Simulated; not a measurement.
# K2H2F4, PBE: a self-consistent calculation at fixed positions

Program: an electronic-structure code (development build), plane waves with its own PAW datasets. The cell is strained, with displaced atoms. It was generated, and needn't be a real material.

## Input

Lengths are in Å, energies in eV and positions fractional. Keys for the starting density, mixing and convergence are left out.

```yaml
crystal:
  lattice:
    - [-2.869327, 2.844023, 3.427229]
    - [2.830713, -2.836926, 3.389169]
    - [2.837631, 2.805229, -3.42132]
  atoms:
    - { symbol: K, position: [0.000576, 0.996794, 0.998569] }
    - { symbol: K, position: [0.503203, 0.50319, 0.004436] }
    - { symbol: H, position: [0.495918, 0.997055, 0.498681] }
    - { symbol: H, position: [0.00143, 0.502647, 0.501665] }
    - { symbol: F, position: [0.643612, 0.139222, 0.780974] }
    - { symbol: F, position: [0.145595, 0.356143, 0.502308] }
    - { symbol: F, position: [0.359403, 0.859159, 0.217441] }
    - { symbol: F, position: [0.863596, 0.643191, 0.498792] }
kpoints:
  mp_grid: { grid: [4, 4, 5], shift: [0.0, 0.0, 0.0] }
magnetization:
  spin_polarized: false
scf:
  occupations: { method: fermi_dirac }
  lower_state_search: "off"
hamiltonian:
  pseudopotentials: { kind: paw }
  xc: pbe
basis:
  ecutwfc: 420
```

## Result

- Free energy: -6344.3848 eV per cell, -793.0481 eV per atom (its zero depends on the PAW datasets)
- Energy extrapolated to zero smearing: -6344.3848 eV per cell
- Valence electrons: 48
- k-points at the start of the run: 42
- Spin: not polarised

Electrons near each atom are the smooth valence density's integral over a sphere (radii in Å: K 1.40, H 0.66, F 0.96). The spheres may overlap, only waves up to 11 Å⁻¹ are summed, and the values aren't ionic charges.

| Atom | Electrons |
|---|---|
| K 1 | 8.23 |
| K 2 | 8.23 |
| H 3 | 0.97 |
| H 4 | 0.91 |
| F 5 | 6.83 |
| F 6 | 6.82 |
| F 7 | 6.84 |
| F 8 | 6.84 |

Long-wave Fourier components of the smooth valence density, as its integral over the cell times exp(-iG·r), in electrons:

| h k l | d, Å | Re | Im |
|---|---|---|---|
| 1 0 -1 | 4.382 | -0.02 | -0.02 |
| 1 0 0 | 4.354 | 0.07 | -0.08 |
| 0 1 -1 | 4.345 | -0.23 | 0.06 |
| 0 1 0 | 4.334 | 0.22 | 0.30 |
| 1 -1 0 | 4.024 | 1.62 | -0.05 |
| 0 0 1 | 3.979 | 1.38 | -0.06 |
| 1 1 -1 | 3.408 | 36.0 | -0.40 |
| 1 -1 -1 | 2.834 | 6.35 | 0.07 |
| 1 -1 1 | 2.825 | 5.82 | -0.10 |
| 2 0 -1 | 2.613 | -0.11 | 0.00 |
| 1 1 -2 | 2.597 | -0.05 | 0.23 |
| 0 2 -1 | 2.588 | 0.38 | 0.05 |
| 1 1 0 | 2.580 | -0.04 | 0.15 |
| 2 -1 -1 | 2.393 | -14.7 | 0.48 |

This state isn't known to be the ground state.
